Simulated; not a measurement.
# B6Si, BLYP: a self-consistent calculation at fixed positions

Program: an electronic-structure code (development build), plane waves with its own PAW datasets. The cell is strained, with displaced atoms. It was generated, and needn't be a real material.

## Input

Lengths are in Å, energies in eV and positions fractional. Keys for the starting density, mixing and convergence are left out.

```yaml
crystal:
  lattice:
    - [4.175277, 0.069876, -0.025755]
    - [0.069876, 4.24466, -0.063275]
    - [-0.025755, -0.063275, 4.177885]
  atoms:
    - { symbol: B, position: [0.214038, 0.459966, 0.484231] }
    - { symbol: B, position: [0.486708, 0.231993, 0.496261] }
    - { symbol: B, position: [0.784122, 0.497242, 0.500472] }
    - { symbol: B, position: [0.525043, 0.786909, 0.513875] }
    - { symbol: B, position: [0.50166, 0.513061, 0.215798] }
    - { symbol: B, position: [0.501413, 0.495746, 0.772861] }
    - { symbol: Si, position: [0.955878, 0.032197, 0.998386] }
kpoints:
  mp_grid: { grid: [4, 4, 4], shift: [0.0, 0.5, 0.5] }
magnetization:
  spin_polarized: false
scf:
  occupations: { method: fermi_dirac }
  lower_state_search: "off"
hamiltonian:
  pseudopotentials: { kind: paw }
  xc: blyp
basis:
  ecutwfc: 420
```

## Result

- Free energy: -1572.6594 eV per cell, -224.6656 eV per atom (its zero depends on the PAW datasets)
- Energy extrapolated to zero smearing: -1572.6589 eV per cell
- Valence electrons: 22
- k-points at the start of the run: 32
- Spin: not polarised

Electrons near each atom are the smooth valence density's integral over a sphere (radii in Å: B 1.15, Si 1.40). The spheres may overlap, only waves up to 11 Å⁻¹ are summed, and the values aren't ionic charges.

| Atom | Electrons |
|---|---|
| B 1 | 3.71 |
| B 2 | 3.91 |
| B 3 | 3.76 |
| B 4 | 3.49 |
| B 5 | 3.62 |
| B 6 | 3.74 |
| Si 7 | 2.45 |

Long-wave Fourier components of the smooth valence density, as its integral over the cell times exp(-iG·r), in electrons:

| h k l | d, Å | Re | Im |
|---|---|---|---|
| 0 1 0 | 4.242 | -5.76 | -0.88 |
| 0 0 1 | 4.176 | -5.69 | -0.02 |
| 1 0 0 | 4.173 | -5.58 | 0.68 |
| 1 1 0 | 3.025 | 2.10 | -0.08 |
| 0 1 -1 | 3.021 | 2.83 | 0.18 |
| 1 0 -1 | 2.969 | 2.71 | 0.27 |
| 1 0 1 | 2.935 | 2.33 | -0.03 |
| 0 1 1 | 2.933 | 2.59 | 0.46 |
| 1 -1 0 | 2.927 | 3.10 | 0.41 |
| 1 1 -1 | 2.485 | 2.07 | -0.04 |
| 1 1 1 | 2.416 | 2.05 | 0.07 |
| 1 -1 1 | 2.411 | 1.01 | 0.22 |
| 1 -1 -1 | 2.383 | 0.75 | 0.17 |
| 0 2 0 | 2.121 | 1.52 | 0.43 |

This state isn't known to be the ground state.
